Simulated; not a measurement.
# Ge2Fe2Dy, PBE: a self-consistent calculation at fixed positions

Program: an electronic-structure code (development build), plane waves with its own PAW datasets. The cell matches entry 1525172 of the Crystallography Open Database, at 1.015 times its volume per atom.

## Input

Lengths are in Å, energies in eV and positions fractional. Keys for the starting density, mixing and convergence are left out.

```yaml
crystal:
  lattice:
    - [0.0, 3.976557, 0.0]
    - [3.976557, 0.0, 0.0]
    - [1.988279, 1.988279, -5.250322]
  atoms:
    - { symbol: Ge, position: [0.38, 0.38, 0.24] }
    - { symbol: Ge, position: [0.62, 0.62, 0.76] }
    - { symbol: Fe, position: [0.75, 0.25, 0.5] }
    - { symbol: Fe, position: [0.25, 0.75, 0.5] }
    - { symbol: Dy, position: [0.0, 0.0, 0.0] }
kpoints:
  mp_grid: { grid: [5, 5, 4], shift: [0.0, 0.0, 0.5] }
magnetization:
  spin_polarized: false
scf:
  occupations: { method: fermi_dirac }
  lower_state_search: "off"
hamiltonian:
  pseudopotentials: { kind: paw }
  xc: pbe
basis:
  ecutwfc: 420
```

## Result

- Free energy: -28154.6467 eV per cell, -5630.9293 eV per atom (its zero depends on the PAW datasets)
- Energy extrapolated to zero smearing: -28154.1680 eV per cell
- Valence electrons: 80
- k-points at the start of the run: 30
- Spin: not polarised

Electrons near each atom are the smooth valence density's integral over a sphere (radii in Å: Ge 1.40, Fe 1.40, Dy 1.40). The spheres may overlap, only waves up to 11 Å⁻¹ are summed, and the values aren't ionic charges.

| Atom | Electrons |
|---|---|
| Ge 1 | 13.31 |
| Ge 2 | 13.31 |
| Fe 3 | 15.81 |
| Fe 4 | 15.81 |
| Dy 5 | 17.88 |

Long-wave Fourier components of the smooth valence density, as its integral over the cell times exp(-iG·r), in electrons:

| h k l | d, Å | Re | Im |
|---|---|---|---|
| 0 0 1 | 5.250 | -10.2 | 0.00 |
| 0 1 0 | 3.719 | -1.26 | 0.00 |
| 0 1 1 | 3.719 | -1.26 | 0.00 |
| 1 0 0 | 3.719 | -1.26 | 0.00 |
| 1 0 1 | 3.719 | -1.26 | 0.00 |
| 1 1 1 | 2.812 | 8.67 | 0.00 |
| 1 -1 0 | 2.812 | 8.67 | 0.00 |
| 0 1 2 | 2.627 | 22.8 | 0.00 |
| 0 1 -1 | 2.627 | 22.8 | 0.00 |
| 1 0 2 | 2.627 | 22.8 | 0.00 |
| 1 0 -1 | 2.627 | 22.8 | 0.00 |
| 0 0 2 | 2.625 | 14.6 | 0.00 |
| 1 1 2 | 2.479 | 32.1 | 0.00 |
| 1 -1 1 | 2.479 | 32.1 | 0.00 |

This state isn't known to be the ground state.
